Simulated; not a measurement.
# P3Ag3Ca3, PBE: a self-consistent calculation at fixed positions

Program: an electronic-structure code (development build), plane waves with its own PAW datasets. The cell is strained, with displaced atoms. It was generated, and needn't be a real material. It carries a charge of -1 e.

## Input

Lengths are in Å, energies in eV and positions fractional. Keys for the starting density, mixing and convergence are left out.

```yaml
crystal:
  lattice:
    - [6.851039, 0.001215, 0.088221]
    - [-3.424467, 5.999398, -0.045436]
    - [0.052269, -0.000907, 4.117949]
  atoms:
    - { symbol: P, position: [0.357937, 0.684597, 0.018577] }
    - { symbol: P, position: [0.626131, 0.312506, 0.033613] }
    - { symbol: Ag, position: [0.230297, 0.034898, 0.930058] }
    - { symbol: Ag, position: [0.765035, 0.746947, 0.97491] }
    - { symbol: Ag, position: [0.040437, 0.268613, 0.99098] }
    - { symbol: Ca, position: [0.595325, 0.980783, 0.529889] }
    - { symbol: Ca, position: [0.407876, 0.385835, 0.581227] }
    - { symbol: Ca, position: [0.97508, 0.524993, 0.55033] }
    - { symbol: P, position: [0.944191, 0.960978, 0.554655] }
kpoints:
  mp_grid: { grid: [3, 3, 5], shift: [0.0, 0.0, 0.5] }
magnetization:
  spin_polarized: false
scf:
  occupations: { method: fermi_dirac, width: 0.0206 }
  lower_state_search: "off"
hamiltonian:
  pseudopotentials: { kind: paw }
  xc: pbe
total_charge: -1
basis:
  ecutwfc: 420
```

## Result

- Free energy: -30480.1695 eV per cell, -3386.6855 eV per atom (its zero depends on the PAW datasets)
- Energy extrapolated to zero smearing: -30480.1654 eV per cell
- Valence electrons: 103
- k-points at the start of the run: 23
- Spin: not polarised

Electrons near each atom are the smooth valence density's integral over a sphere (radii in Å: P 1.39, Ag 1.40, Ca 1.40). The spheres may overlap, only waves up to 11 Å⁻¹ are summed, and the values aren't ionic charges.

| Atom | Electrons |
|---|---|
| P 1 | 4.62 |
| P 2 | 4.71 |
| Ag 3 | 18.43 |
| Ag 4 | 18.45 |
| Ag 5 | 18.34 |
| Ca 6 | 8.78 |
| Ca 7 | 8.82 |
| Ca 8 | 8.62 |
| P 9 | 5.03 |

Long-wave Fourier components of the smooth valence density, as the integral over the cell of the density times exp(-iG·r), in electrons:

| h k l | d, Å | Re | Im |
|---|---|---|---|
| 0 1 0 | 6.000 | 8.75 | -5.85 |
| 1 0 0 | 5.949 | 12.8 | -1.70 |
| 1 -1 0 | 5.948 | 19.5 | 1.00 |
| 0 0 1 | 4.117 | 27.0 | 16.7 |
| 1 1 0 | 3.455 | -23.7 | -15.0 |
| 1 -2 0 | 3.454 | -3.79 | -12.9 |
| 2 -1 0 | 3.425 | -7.21 | 9.84 |
| 1 -1 1 | 3.421 | 25.1 | 4.24 |
| 1 0 1 | 3.421 | 19.2 | -3.36 |
| 0 1 -1 | 3.395 | 9.00 | -4.96 |
| 0 1 1 | 3.394 | 11.1 | 2.14 |
| 1 0 -1 | 3.351 | 10.3 | -5.85 |
| 1 -1 -1 | 3.350 | 15.2 | -6.94 |
| 0 2 0 | 3.000 | -2.87 | 3.20 |

This state isn't known to be the ground state.
